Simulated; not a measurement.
# Na2Lu2Cd2Te6, a composed functional: a self-consistent calculation at fixed positions

Program: an electronic-structure code (development build), plane waves with its own PAW datasets. The cell is a known structure type with other elements put in, at an estimated volume. It was generated, and needn't be a real material.

## Input

Lengths are in Å, energies in eV and positions fractional. Keys for the starting density, mixing and convergence are left out.

```yaml
crystal:
  lattice:
    - [4.335044, 0.0, 0.0]
    - [2.167522, -7.80349, 0.0]
    - [0.0, 0.0, -11.370239]
  atoms:
    - { symbol: Na, position: [0.74568, 0.50864, 0.75] }
    - { symbol: Na, position: [0.25432, 0.49136, 0.25] }
    - { symbol: Lu, position: [0.0, 0.0, 0.5] }
    - { symbol: Lu, position: [0.0, 0.0, 0.0] }
    - { symbol: Cd, position: [0.46032, 0.07936, 0.75] }
    - { symbol: Cd, position: [0.53968, 0.92064, 0.25] }
    - { symbol: Te, position: [0.0644, 0.8712, 0.75] }
    - { symbol: Te, position: [0.9356, 0.1288, 0.25] }
    - { symbol: Te, position: [0.37156, 0.25688, 0.55545] }
    - { symbol: Te, position: [0.62844, 0.74312, 0.05545] }
    - { symbol: Te, position: [0.62844, 0.74312, 0.44455] }
    - { symbol: Te, position: [0.37156, 0.25688, 0.94455] }
kpoints:
  mp_grid: { grid: [4, 3, 2], shift: [0.5, 0.5, 0.0] }
magnetization:
  spin_polarized: false
scf:
  occupations: { method: fermi_dirac }
  lower_state_search: "off"
hamiltonian:
  pseudopotentials: { kind: paw }
  xc: { exchange: b88, correlation: pbe }
basis:
  ecutwfc: 420
```

## Result

- Free energy: -91075.2767 eV per cell, -7589.6064 eV per atom (its zero depends on the PAW datasets)
- Energy extrapolated to zero smearing: -91075.2767 eV per cell
- Valence electrons: 204
- k-points at the start of the run: 12
- Spin: not polarised

Electrons near each atom are the smooth valence density's integral over a sphere (radii in Å: Na 1.40, Lu 1.40, Cd 1.40, Te 1.40). The spheres may overlap, only waves up to 11 Å⁻¹ are summed, and the values aren't ionic charges.

| Atom | Electrons |
|---|---|
| Na 1 | 8.08 |
| Na 2 | 8.08 |
| Lu 3 | 22.80 |
| Lu 4 | 22.80 |
| Cd 5 | 19.00 |
| Cd 6 | 19.00 |
| Te 7 | 14.30 |
| Te 8 | 14.30 |
| Te 9 | 14.25 |
| Te 10 | 14.25 |
| Te 11 | 14.25 |
| Te 12 | 14.25 |

Long-wave Fourier components of the smooth valence density, as its integral over the cell times exp(-iG·r), in electrons:

| h k l | d, Å | Re | Im |
|---|---|---|---|
| 0 1 0 | 7.803 | 80.2 | 0.00 |
| 0 1 1 | 6.434 | 15.3 | 0.00 |
| 0 1 -1 | 6.434 | -15.3 | 0.00 |
| 0 0 2 | 5.685 | 7.58 | 0.00 |
| 0 1 2 | 4.595 | 8.35 | 0.00 |
| 0 1 -2 | 4.595 | 8.35 | 0.00 |
| 1 0 0 | 4.177 | -2.51 | 0.00 |
| 1 1 0 | 4.177 | -2.51 | 0.00 |
| 1 0 1 | 3.921 | 13.7 | 0.00 |
| 1 0 -1 | 3.921 | -13.7 | 0.00 |
| 1 1 1 | 3.921 | -13.7 | 0.00 |
| 1 1 -1 | 3.921 | 13.7 | 0.00 |
| 0 2 0 | 3.902 | 23.2 | 0.00 |
| 0 2 1 | 3.691 | 3.52 | 0.00 |

This state isn't known to be the ground state.
